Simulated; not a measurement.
# Zn8F15, r2SCAN: a self-consistent calculation at fixed positions

Program: an electronic-structure code (development build), plane waves with its own PAW datasets. The cell is a crystal's, with a point defect. It was generated, and needn't be a real material.

## Input

Lengths are in Å, energies in eV and positions fractional. Keys for the starting density, mixing and convergence are left out.

```yaml
crystal:
  lattice:
    - [4.70155035, 4.70155035, 0.0]
    - [-4.70155035, 4.70155035, 0.0]
    - [0.0, 0.0, 6.20604647]
  atoms:
    - { symbol: Zn, position: [0.0, 0.0, 0.0], spin: 0.3333 }
    - { symbol: Zn, position: [0.0, 0.0, 0.5], spin: 0.3333 }
    - { symbol: Zn, position: [0.5, 0.5, 0.0] }
    - { symbol: Zn, position: [0.5, 0.5, 0.5] }
    - { symbol: Zn, position: [0.5, 0.0, 0.25] }
    - { symbol: Zn, position: [0.5, 0.0, 0.75] }
    - { symbol: Zn, position: [0.0, 0.5, 0.25] }
    - { symbol: Zn, position: [0.0, 0.5, 0.75], spin: 0.3333 }
    - { symbol: F, position: [0.304, 0.0, 0.0] }
    - { symbol: F, position: [0.304, 0.0, 0.5] }
    - { symbol: F, position: [0.804, 0.5, 0.0] }
    - { symbol: F, position: [0.804, 0.5, 0.5] }
    - { symbol: F, position: [0.696, 0.0, 0.0] }
    - { symbol: F, position: [0.696, 0.0, 0.5] }
    - { symbol: F, position: [0.196, 0.5, 0.0] }
    - { symbol: F, position: [0.196, 0.5, 0.5] }
    - { symbol: F, position: [0.5, 0.696, 0.25] }
    - { symbol: F, position: [0.5, 0.696, 0.75] }
    - { symbol: F, position: [0.0, 0.196, 0.25] }
    - { symbol: F, position: [0.0, 0.196, 0.75] }
    - { symbol: F, position: [0.5, 0.304, 0.25] }
    - { symbol: F, position: [0.5, 0.304, 0.75] }
    - { symbol: F, position: [0.0, 0.804, 0.25] }
kpoints:
  mp_grid: { grid: [3, 3, 3], shift: [0.0, 0.0, 0.0] }
magnetization:
  spin_polarized: true
scf:
  occupations: { method: fermi_dirac }
hamiltonian:
  pseudopotentials: { kind: paw }
  xc: r2scan
basis:
  ecutwfc: 500
```

## Result

- Free energy: -38764.5449 eV per cell, -1685.4150 eV per atom (its zero depends on the PAW datasets)
- Energy extrapolated to zero smearing: -38764.5261 eV per cell
- Valence electrons: 201
- k-points at the start of the run: 8
- Spin: collinear

Electrons near each atom are the smooth valence density's integral over a sphere (radii in Å: Zn 1.40, F 0.96). The spheres may overlap, only waves up to 11 Å⁻¹ are summed, and the values aren't ionic charges. The spin moments are the program's own, from other spheres that don't overlap.

| Atom | Electrons | Spin moment, μB |
|---|---|---|
| Zn 1 | 11.48 | 0.03 |
| Zn 2 | 11.48 | 0.03 |
| Zn 3 | 11.62 | 0.00 |
| Zn 4 | 11.62 | 0.00 |
| Zn 5 | 11.63 | 0.00 |
| Zn 6 | 11.63 | 0.00 |
| Zn 7 | 11.62 | 0.00 |
| Zn 8 | 11.46 | 0.03 |
| F 9 | 6.77 | 0.01 |
| F 10 | 6.77 | 0.01 |
| F 11 | 6.77 | 0.01 |
| F 12 | 6.77 | 0.01 |
| F 13 | 6.77 | 0.01 |
| F 14 | 6.77 | 0.01 |
| F 15 | 6.77 | 0.01 |
| F 16 | 6.77 | 0.01 |
| F 17 | 6.77 | 0.00 |
| F 18 | 6.77 | 0.00 |
| F 19 | 6.78 | 0.00 |
| F 20 | 6.76 | 0.03 |
| F 21 | 6.77 | 0.00 |
| F 22 | 6.77 | 0.00 |
| F 23 | 6.77 | 0.02 |

Long-wave Fourier components of the smooth valence density, as its integral over the cell times exp(-iG·r), in electrons:

| h k l | d, Å | Re | Im |
|---|---|---|---|
| 0 1 0 | 6.649 | -2.21 | -6.28 |
| 1 0 0 | 6.649 | -6.68 | 0.00 |
| 0 0 1 | 6.206 | 0.00 | -6.62 |
| 1 1 0 | 4.702 | -2.09 | -5.96 |
| 1 -1 0 | 4.702 | -2.09 | 5.96 |
| 0 1 1 | 4.537 | 5.93 | -2.07 |
| 0 1 -1 | 4.537 | -5.93 | 2.07 |
| 1 0 1 | 4.537 | 0.00 | -6.29 |
| 1 0 -1 | 4.537 | 0.00 | 6.29 |
| 1 1 1 | 3.748 | 5.63 | -1.96 |
| 1 1 -1 | 3.748 | -5.63 | 1.96 |
| 1 -1 1 | 3.748 | -5.63 | -1.96 |
| 1 -1 -1 | 3.748 | 5.63 | 1.96 |
| 0 2 0 | 3.325 | 84.7 | -3.58 |

This state isn't known to be the ground state.
